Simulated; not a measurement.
# Zn2SrSb2, PBE: a self-consistent calculation at fixed positions

Program: an electronic-structure code (development build), plane waves with its own PAW datasets. The cell is strained, with displaced atoms. It was generated, and needn't be a real material.

## Input

Lengths are in Å, energies in eV and positions fractional. Keys for the starting density, mixing and convergence are left out.

```yaml
crystal:
  lattice:
    - [2.196203, 3.786122, -0.008438]
    - [-2.174189, 3.773412, -0.006241]
    - [-0.003766, -0.014532, 7.434711]
  atoms:
    - { symbol: Zn, position: [0.285031, 0.380748, 0.65001] }
    - { symbol: Zn, position: [0.641945, 0.742859, 0.370459] }
    - { symbol: Sr, position: [0.035436, 0.928585, 0.993899] }
    - { symbol: Sb, position: [0.323847, 0.408723, 0.2868] }
    - { symbol: Sb, position: [0.659585, 0.732883, 0.737621] }
kpoints:
  mp_grid: { grid: [5, 5, 3], shift: [0.5, 0.0, 0.5] }
magnetization:
  spin_polarized: false
scf:
  occupations: { method: fermi_dirac }
  lower_state_search: "off"
hamiltonian:
  pseudopotentials: { kind: paw }
  xc: pbe
basis:
  ecutwfc: 420
```

## Result

- Free energy: -23152.5973 eV per cell, -4630.5195 eV per atom (its zero depends on the PAW datasets)
- Energy extrapolated to zero smearing: -23152.5958 eV per cell
- Valence electrons: 64
- k-points at the start of the run: 38
- Spin: not polarised

Electrons near each atom are the smooth valence density's integral over a sphere (radii in Å: Zn 1.40, Sr 1.40, Sb 1.40). The spheres may overlap, only waves up to 11 Å⁻¹ are summed, and the values aren't ionic charges.

| Atom | Electrons |
|---|---|
| Zn 1 | 11.41 |
| Zn 2 | 11.37 |
| Sr 3 | 8.16 |
| Sb 4 | 13.40 |
| Sb 5 | 13.43 |

Long-wave Fourier components of the smooth valence density, as its integral over the cell times exp(-iG·r), in electrons:

| h k l | d, Å | Re | Im |
|---|---|---|---|
| 0 0 1 | 7.435 | -9.90 | 1.55 |
| 1 0 0 | 3.793 | -12.7 | -3.70 |
| 1 1 0 | 3.780 | -15.5 | 7.13 |
| 0 1 0 | 3.774 | -12.1 | 10.4 |
| 0 0 2 | 3.717 | -17.4 | 3.96 |
| 1 0 -1 | 3.383 | 16.1 | -1.16 |
| 1 0 1 | 3.375 | 6.90 | 2.26 |
| 1 1 -1 | 3.375 | 8.19 | 4.13 |
| 0 1 -1 | 3.367 | 14.3 | -1.92 |
| 1 1 1 | 3.364 | 18.1 | -6.17 |
| 0 1 1 | 3.364 | 7.24 | 2.36 |
| 1 0 -2 | 2.659 | 21.2 | 4.85 |
| 1 1 -2 | 2.655 | 5.08 | -1.87 |
| 1 0 2 | 2.651 | 2.94 | -3.04 |

This state isn't known to be the ground state.
